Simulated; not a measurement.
# Nd2Fe2Si4, PBE: a self-consistent calculation at fixed positions

Program: an electronic-structure code (development build), plane waves with its own PAW datasets. The cell is strained, with displaced atoms. It was generated, and needn't be a real material.

## Input

Lengths are in Å, energies in eV and positions fractional. Keys for the starting density, mixing and convergence are left out.

```yaml
crystal:
  lattice:
    - [4.02637, 0.010043, 0.001866]
    - [1.992349, -8.416898, 0.006892]
    - [-0.001831, 0.002819, -3.938897]
  atoms:
    - { symbol: Nd, position: [0.143971, 0.797746, 0.780675] }
    - { symbol: Nd, position: [0.927325, 0.20148, 0.26144] }
    - { symbol: Fe, position: [0.730136, 0.494994, 0.759215] }
    - { symbol: Fe, position: [0.25549, 0.497711, 0.261321] }
    - { symbol: Si, position: [0.456212, 0.070577, 0.766892] }
    - { symbol: Si, position: [0.553576, 0.920271, 0.232082] }
    - { symbol: Si, position: [0.345853, 0.364213, 0.771587] }
    - { symbol: Si, position: [0.665939, 0.634322, 0.269938] }
kpoints:
  mp_grid: { grid: [5, 2, 5], shift: [0.5, 0.0, 0.0] }
magnetization:
  spin_polarized: false
scf:
  occupations: { method: fermi_dirac }
  lower_state_search: "off"
hamiltonian:
  pseudopotentials: { kind: paw }
  xc: pbe
basis:
  ecutwfc: 420
```

## Result

- Free energy: -26168.0083 eV per cell, -3271.0010 eV per atom (its zero depends on the PAW datasets)
- Energy extrapolated to zero smearing: -26167.4545 eV per cell
- Valence electrons: 76
- k-points at the start of the run: 26
- Spin: not polarised

Electrons near each atom are the smooth valence density's integral over a sphere (radii in Å: Nd 1.40, Fe 1.40, Si 1.40). The spheres may overlap, only waves up to 11 Å⁻¹ are summed, and the values aren't ionic charges.

| Atom | Electrons |
|---|---|
| Nd 1 | 11.64 |
| Nd 2 | 11.61 |
| Fe 3 | 16.17 |
| Fe 4 | 16.13 |
| Si 5 | 3.67 |
| Si 6 | 3.71 |
| Si 7 | 4.00 |
| Si 8 | 3.89 |

Long-wave Fourier components of the smooth valence density, as the integral over the cell of the density times exp(-iG·r), in electrons:

| h k l | d, Å | Re | Im |
|---|---|---|---|
| 0 1 0 | 8.422 | -21.5 | -0.52 |
| 0 2 0 | 4.211 | 13.6 | 1.31 |
| 0 0 1 | 3.939 | 1.38 | -0.12 |
| 1 0 0 | 3.920 | 5.34 | -2.95 |
| 1 1 0 | 3.912 | 11.6 | -3.02 |
| 0 1 -1 | 3.570 | 11.7 | 1.73 |
| 0 1 1 | 3.566 | -10.1 | 1.67 |
| 1 -1 0 | 3.280 | -2.68 | 1.25 |
| 1 2 0 | 3.264 | -5.98 | 0.53 |
| 0 2 -1 | 2.879 | 7.01 | 1.10 |
| 0 2 1 | 2.874 | -8.25 | 1.35 |
| 0 3 0 | 2.807 | -29.5 | -1.54 |
| 1 0 -1 | 2.780 | 12.8 | 2.91 |
| 1 0 1 | 2.778 | -12.7 | -2.62 |

This state isn't known to be the ground state. Spin polarisation was switched off, and a magnetic state may lie much lower.
